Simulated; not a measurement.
# MgCu2, HSE06: a self-consistent calculation at fixed positions

Program: an electronic-structure code (development build), plane waves with its own PAW datasets. The cell is a known structure type with other elements put in, at an estimated volume. It was generated, and needn't be a real material.

## Input

Lengths are in Å, energies in eV and positions fractional. Keys for the starting density, mixing and convergence are left out.

```yaml
crystal:
  lattice:
    - [0.0, 3.25447, 0.0]
    - [3.25447, 0.0, 0.0]
    - [1.627235, 1.627235, -3.7306]
  atoms:
    - { symbol: Mg, position: [0.0, 0.0, 0.0] }
    - { symbol: Cu, position: [0.333, 0.333, 0.334] }
    - { symbol: Cu, position: [0.667, 0.667, 0.666] }
kpoints:
  mp_grid: { grid: [4, 4, 3], shift: [0, 0, 0] }
magnetization:
  spin_polarized: false
scf:
  occupations: { method: fermi_dirac }
hamiltonian:
  pseudopotentials: { kind: paw }
  xc: hse06
basis:
  ecutwfc: 420
```

## Result

The hybrid ran on the mesh above. Its free energy and density were then corrected to a 6×6×5 mesh, by adding the change that a PBE run showed between the two meshes.

- Free energy: -15172.2488 eV per cell, -5057.4163 eV per atom (its zero depends on the PAW datasets)
- Valence electrons: 48
- k-points at the start of the run: 17
- Spin: not polarised

Electrons near each atom are the smooth valence density's integral over a sphere (radii in Å: Mg 1.40, Cu 1.40). The spheres may overlap, only waves up to 11 Å⁻¹ are summed, and the values aren't ionic charges.

| Atom | Electrons |
|---|---|
| Mg 1 | 9.46 |
| Cu 2 | 18.77 |
| Cu 3 | 18.77 |

Long-wave Fourier components of the smooth valence density, as its integral over the cell times exp(-iG·r), in electrons:

| h k l | d, Å | Re | Im |
|---|---|---|---|
| 0 0 1 | 3.731 | -8.21 | 0.00 |
| 0 1 0 | 2.983 | -7.43 | 0.00 |
| 1 0 0 | 2.983 | -7.43 | 0.00 |
| 0 1 1 | 2.983 | -7.45 | 0.00 |
| 1 0 1 | 2.983 | -7.45 | 0.00 |
| 1 1 1 | 2.301 | 31.4 | 0.00 |
| 1 -1 0 | 2.301 | 31.4 | 0.00 |
| 0 1 2 | 1.976 | 28.3 | 0.00 |
| 0 1 -1 | 1.976 | 28.3 | 0.00 |
| 1 0 2 | 1.976 | 28.3 | 0.00 |
| 1 0 -1 | 1.976 | 28.3 | 0.00 |
| 1 1 0 | 1.959 | -5.62 | 0.00 |
| 1 -1 1 | 1.959 | -5.62 | 0.00 |
| 1 -1 -1 | 1.959 | -5.62 | 0.00 |

This state isn't known to be the ground state.
